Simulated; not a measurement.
# Re8Sc4, r2SCAN: a self-consistent calculation at fixed positions

Program: an electronic-structure code (development build), plane waves with its own PAW datasets. The cell matches entry 1522214 of the Crystallography Open Database, at 1.045 times its volume per atom.

## Input

Lengths are in Å, energies in eV and positions fractional. Keys for the starting density, mixing and convergence are left out.

```yaml
crystal:
  lattice:
    - [5.349358, 0.0, 0.0]
    - [-2.674679, 4.63268, 0.0]
    - [0.0, 0.0, 8.719728]
  atoms:
    - { symbol: Re, position: [0.0, 0.0, 0.0] }
    - { symbol: Re, position: [0.0, 0.0, 0.5] }
    - { symbol: Sc, position: [0.3333, 0.6667, 0.063] }
    - { symbol: Sc, position: [0.6666, 0.3333, 0.563] }
    - { symbol: Sc, position: [0.3333, 0.6667, 0.437] }
    - { symbol: Sc, position: [0.6667, 0.3334, 0.937] }
    - { symbol: Re, position: [0.833, 0.666, 0.25] }
    - { symbol: Re, position: [0.167, 0.833, 0.75] }
    - { symbol: Re, position: [0.334, 0.167, 0.25] }
    - { symbol: Re, position: [0.167, 0.334, 0.75] }
    - { symbol: Re, position: [0.833, 0.167, 0.25] }
    - { symbol: Re, position: [0.666, 0.833, 0.75] }
kpoints:
  mp_grid: { grid: [4, 4, 2], shift: [0.0, 0.0, 0.5] }
magnetization:
  spin_polarized: false
scf:
  occupations: { method: fermi_dirac }
  lower_state_search: "off"
hamiltonian:
  pseudopotentials: { kind: paw }
  xc: r2scan
basis:
  ecutwfc: 500
```

## Result

- Free energy: -95613.1410 eV per cell, -7967.7618 eV per atom (its zero depends on the PAW datasets)
- Energy extrapolated to zero smearing: -95613.0137 eV per cell
- Valence electrons: 164
- k-points at the start of the run: 10
- Spin: not polarised

Electrons near each atom are the smooth valence density's integral over a sphere (radii in Å: Re 1.40, Sc 1.40). The spheres may overlap, only waves up to 11 Å⁻¹ are summed, and the values aren't ionic charges.

| Atom | Electrons |
|---|---|
| Re 1 | 13.77 |
| Re 2 | 13.77 |
| Sc 3 | 9.48 |
| Sc 4 | 9.48 |
| Sc 5 | 9.48 |
| Sc 6 | 9.48 |
| Re 7 | 13.78 |
| Re 8 | 13.78 |
| Re 9 | 13.78 |
| Re 10 | 13.78 |
| Re 11 | 13.78 |
| Re 12 | 13.78 |

Long-wave Fourier components of the smooth valence density, as its integral over the cell times exp(-iG·r), in electrons:

| h k l | d, Å | Re | Im |
|---|---|---|---|
| 1 0 0 | 4.633 | 17.4 | 0.00 |
| 0 1 0 | 4.633 | 17.4 | 0.00 |
| 1 -1 0 | 4.633 | 17.4 | -0.01 |
| 0 0 2 | 4.360 | -21.5 | 0.00 |
| 0 1 1 | 4.091 | -8.11 | 0.00 |
| 0 1 -1 | 4.091 | 8.10 | 0.00 |
| 1 0 1 | 4.091 | 8.11 | 0.00 |
| 1 0 -1 | 4.091 | -8.10 | 0.00 |
| 1 -1 1 | 4.091 | -8.11 | 0.00 |
| 1 -1 -1 | 4.091 | 8.11 | 0.00 |
| 1 0 2 | 3.175 | -0.36 | 0.00 |
| 1 0 -2 | 3.175 | -0.36 | 0.00 |
| 0 1 2 | 3.175 | -0.36 | 0.00 |
| 0 1 -2 | 3.175 | -0.36 | 0.00 |

This state isn't known to be the ground state.
